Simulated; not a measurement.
# Si2Ti2Ba2, PBE: a self-consistent calculation at fixed positions

Program: an electronic-structure code (development build), plane waves with its own PAW datasets. The cell is a known structure type with other elements put in, then strained and with its atoms displaced. It was generated, and needn't be a real material.

## Input

Lengths are in Å, energies in eV and positions fractional. Keys for the starting density, mixing and convergence are left out.

```yaml
crystal:
  lattice:
    - [0.078721, 4.185576, 0.073204]
    - [4.353751, 0.078721, -0.117967]
    - [2.440476, 1.992998, -7.844601]
  atoms:
    - { symbol: Si, position: [0.117671, 0.1271, 0.748351] }
    - { symbol: Si, position: [0.854841, 0.840915, 0.257208] }
    - { symbol: Ti, position: [0.515235, 0.990358, 0.99773] }
    - { symbol: Ti, position: [0.025687, 0.520797, 0.996668] }
    - { symbol: Ba, position: [0.338641, 0.305664, 0.359534] }
    - { symbol: Ba, position: [0.673088, 0.682749, 0.662089] }
kpoints:
  mp_grid: { grid: [5, 4, 3], shift: [0.5, 0.5, 0.5] }
magnetization:
  spin_polarized: false
scf:
  occupations: { method: fermi_dirac, width: 0.1023 }
  lower_state_search: "off"
hamiltonian:
  pseudopotentials: { kind: paw }
  xc: pbe
basis:
  ecutwfc: 420
```

## Result

- Free energy: -18169.8005 eV per cell, -3028.3001 eV per atom (its zero depends on the PAW datasets)
- Energy extrapolated to zero smearing: -18169.6724 eV per cell
- Valence electrons: 52
- k-points at the start of the run: 30
- Spin: not polarised

Electrons near each atom are the smooth valence density's integral over a sphere (radii in Å: Si 1.40, Ti 1.40, Ba 1.40). The spheres may overlap, only waves up to 11 Å⁻¹ are summed, and the values aren't ionic charges.

| Atom | Electrons |
|---|---|
| Si 1 | 3.37 |
| Si 2 | 3.29 |
| Ti 3 | 10.69 |
| Ti 4 | 10.68 |
| Ba 5 | 7.53 |
| Ba 6 | 7.55 |

Long-wave Fourier components of the smooth valence density, as its integral over the cell times exp(-iG·r), in electrons:

| h k l | d, Å | Re | Im |
|---|---|---|---|
| 0 0 1 | 7.809 | 12.2 | 1.04 |
| 0 1 1 | 4.250 | -2.56 | 2.20 |
| 0 1 0 | 4.127 | -1.41 | 1.87 |
| 1 0 0 | 4.077 | -2.59 | -0.11 |
| 1 0 1 | 4.003 | -1.51 | 0.18 |
| 0 0 2 | 3.905 | 9.97 | 1.21 |
| 0 1 2 | 3.434 | 6.36 | 0.48 |
| 1 0 -1 | 3.320 | 5.77 | -0.55 |
| 0 1 -1 | 3.247 | 5.44 | 2.08 |
| 1 0 2 | 3.203 | 5.47 | -1.77 |
| 1 1 1 | 3.073 | -4.90 | 2.10 |
| 1 -1 0 | 2.957 | -5.44 | 0.81 |
| 1 1 2 | 2.872 | -17.0 | 2.28 |
| 1 1 0 | 2.847 | -17.8 | 2.17 |

This state isn't known to be the ground state.
